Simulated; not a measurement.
# Pb2Pt4O8, a composed functional: a self-consistent calculation at fixed positions

Program: an electronic-structure code (development build), plane waves with its own PAW datasets. The cell is a known structure type with other elements put in, at an estimated volume, with no exact symmetry. It was generated, and needn't be a real material.

## Input

Lengths are in Å, energies in eV and positions fractional. Keys for the starting density, mixing and convergence are left out.

```yaml
crystal:
  lattice:
    - [6.14501124, -0.11625034, -0.03801485]
    - [-2.96365186, 5.96351138, 0.19805125]
    - [-1.79784779, -1.3977493, 5.07606797]
  atoms:
    - { symbol: Pb, position: [0.737187, 0.865108, 0.115911] }
    - { symbol: Pb, position: [0.225439, 0.115784, 0.853884] }
    - { symbol: Pt, position: [0.003452, 0.484226, 0.522236] }
    - { symbol: Pt, position: [0.491331, 0.980955, 0.50084] }
    - { symbol: Pt, position: [0.010478, 0.516855, 0.991211] }
    - { symbol: Pt, position: [0.517513, 0.531195, 0.520951] }
    - { symbol: O, position: [0.588655, 0.284211, 0.325122] }
    - { symbol: O, position: [0.375358, 0.713019, 0.689183] }
    - { symbol: O, position: [0.31604, 0.445054, 0.119954] }
    - { symbol: O, position: [0.656318, 0.501268, 0.875366] }
    - { symbol: O, position: [0.185607, 0.862224, 0.192998] }
    - { symbol: O, position: [0.855735, 0.17692, 0.845446] }
    - { symbol: O, position: [0.139821, 0.278615, 0.484984] }
    - { symbol: O, position: [0.865815, 0.701162, 0.532851] }
kpoints:
  mp_grid: { grid: [4, 3, 4], shift: [0.5, 0.0, 0.5] }
magnetization:
  spin_polarized: false
scf:
  occupations: { method: fermi_dirac }
  lower_state_search: "off"
hamiltonian:
  pseudopotentials: { kind: paw }
  xc:
    exchange: { pbe: { weight: 1.0, kappa: 0.688, mu: 0.1626 } }
    correlation: pbe
basis:
  ecutwfc: 420
```

## Result

- Free energy: -77818.5270 eV per cell, -5558.4662 eV per atom (its zero depends on the PAW datasets)
- Energy extrapolated to zero smearing: -77818.4431 eV per cell
- Valence electrons: 148
- k-points at the start of the run: 24
- Spin: not polarised

Electrons near each atom are the smooth valence density's integral over a sphere (radii in Å: Pb 1.40, Pt 1.40, O 0.95). The spheres may overlap, only waves up to 11 Å⁻¹ are summed, and the values aren't ionic charges.

| Atom | Electrons |
|---|---|
| Pb 1 | 11.82 |
| Pb 2 | 11.89 |
| Pt 3 | 17.50 |
| Pt 4 | 17.18 |
| Pt 5 | 17.20 |
| Pt 6 | 17.51 |
| O 7 | 5.52 |
| O 8 | 5.69 |
| O 9 | 5.62 |
| O 10 | 5.67 |
| O 11 | 5.66 |
| O 12 | 5.59 |
| O 13 | 5.66 |
| O 14 | 5.72 |

Long-wave Fourier components of the smooth valence density, as the integral over the cell of the density times exp(-iG·r), in electrons:

| h k l | d, Å | Re | Im |
|---|---|---|---|
| 0 1 0 | 5.732 | -24.1 | 3.04 |
| 1 -1 0 | 5.351 | -10.1 | 2.86 |
| 0 0 1 | 5.106 | -17.0 | 6.55 |
| 1 0 0 | 5.011 | -0.10 | -2.66 |
| 1 0 -1 | 4.594 | 18.9 | -3.13 |
| 0 1 -1 | 4.377 | 1.79 | 2.93 |
| 1 -1 -1 | 4.114 | 8.34 | -0.72 |
| 0 1 1 | 3.422 | 10.6 | -5.93 |
| 1 -1 1 | 3.381 | 6.01 | -1.24 |
| 1 -2 0 | 3.317 | 1.00 | 0.80 |
| 1 1 -1 | 3.218 | -14.2 | 5.68 |
| 1 1 0 | 3.077 | -22.2 | -7.08 |
| 1 0 1 | 3.029 | 20.7 | 3.28 |
| 2 -1 -1 | 2.982 | -25.3 | -0.42 |

This state isn't known to be the ground state.
